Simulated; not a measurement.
# Tm2Ni2SiC, PBE +U: a self-consistent calculation at fixed positions

Program: an electronic-structure code (development build), plane waves with its own PAW datasets. The cell is a known structure type with other elements put in, then strained and with its atoms displaced. It was generated, and needn't be a real material.

## Input

Lengths are in Å, energies in eV and positions fractional. Keys for the starting density, mixing and convergence are left out.

```yaml
crystal:
  lattice:
    - [-1.868197, 2.86037, 4.177508]
    - [3.73356, -0.000126, -0.00118]
    - [1.868005, 2.858794, -4.176515]
  atoms:
    - { symbol: Tm, position: [0.318479, 0.800758, 0.716351], spin: 2.0 }
    - { symbol: Tm, position: [0.692515, 0.178378, 0.290176], spin: 2.0 }
    - { symbol: Ni, position: [0.782314, 0.475517, 0.813249], spin: 2.0 }
    - { symbol: Ni, position: [0.211248, 0.549034, 0.183053], spin: 2.0 }
    - { symbol: Si, position: [0.019113, 0.958216, 0.012212] }
    - { symbol: C, position: [0.47771, 0.475979, 0.489884] }
kpoints:
  mp_grid: { grid: [4, 5, 4], shift: [0.5, 0.0, 0.5] }
magnetization:
  spin_polarized: true
scf:
  occupations: { method: fermi_dirac, width: 0.0302 }
hamiltonian:
  pseudopotentials: { kind: paw }
  xc: pbe
  hubbard:
    projectors: all-electron-ortho-atomic
    sites:
      - { species: Ni, l: d, u_eff: 2.72 }
      - { species: Tm, l: f, u_eff: 3.39 }
basis:
  ecutwfc: 420
```

## Result

- Free energy: -38386.1418 eV per cell, -6397.6903 eV per atom (its zero depends on the PAW datasets)
- Energy extrapolated to zero smearing: -38386.1274 eV per cell
- Valence electrons: 90
- k-points at the start of the run: 40
- Spin: collinear
- Total spin moment of the cell: about 3.0 μB

Electrons near each atom are the smooth valence density's integral over a sphere (radii in Å: Tm 1.40, Ni 1.38, Si 1.40, C 1.06). The spheres may overlap, only waves up to 11 Å⁻¹ are summed, and the values aren't ionic charges. The spin moments are the program's own, from other spheres that don't overlap.

| Atom | Electrons | Spin moment, μB |
|---|---|---|
| Tm 1 | 21.01 | 1.46 |
| Tm 2 | 20.99 | 1.43 |
| Ni 3 | 18.61 | 0.02 |
| Ni 4 | 19.10 | 0.00 |
| Si 5 | 4.44 | 0.00 |
| C 6 | 4.12 | 0.00 |

Long-wave Fourier components of the smooth valence density, as its integral over the cell times exp(-iG·r), in electrons:

| h k l | d, Å | Re | Im |
|---|---|---|---|
| 1 0 0 | 4.720 | -8.56 | -0.10 |
| 0 0 1 | 4.718 | 3.08 | -0.06 |
| 1 0 -1 | 4.176 | 5.89 | 0.83 |
| 1 -1 -1 | 3.409 | -22.0 | -3.45 |
| 0 1 0 | 3.408 | -16.7 | 3.04 |
| 1 -1 0 | 3.126 | -40.7 | 1.47 |
| 0 1 1 | 3.126 | -33.1 | -0.30 |
| 1 0 1 | 2.860 | 12.0 | -2.09 |
| 2 0 -1 | 2.504 | 23.5 | -1.60 |
| 2 -1 -1 | 2.504 | 18.2 | -3.38 |
| 1 -1 -2 | 2.503 | 18.5 | -2.55 |
| 1 0 -2 | 2.503 | 33.7 | 0.07 |
| 1 1 0 | 2.502 | 22.4 | 1.26 |
| 0 1 -1 | 2.502 | 10.4 | 3.69 |

This state isn't known to be the ground state. An open f shell has many self-consistent states, and a run often ends in a higher one.
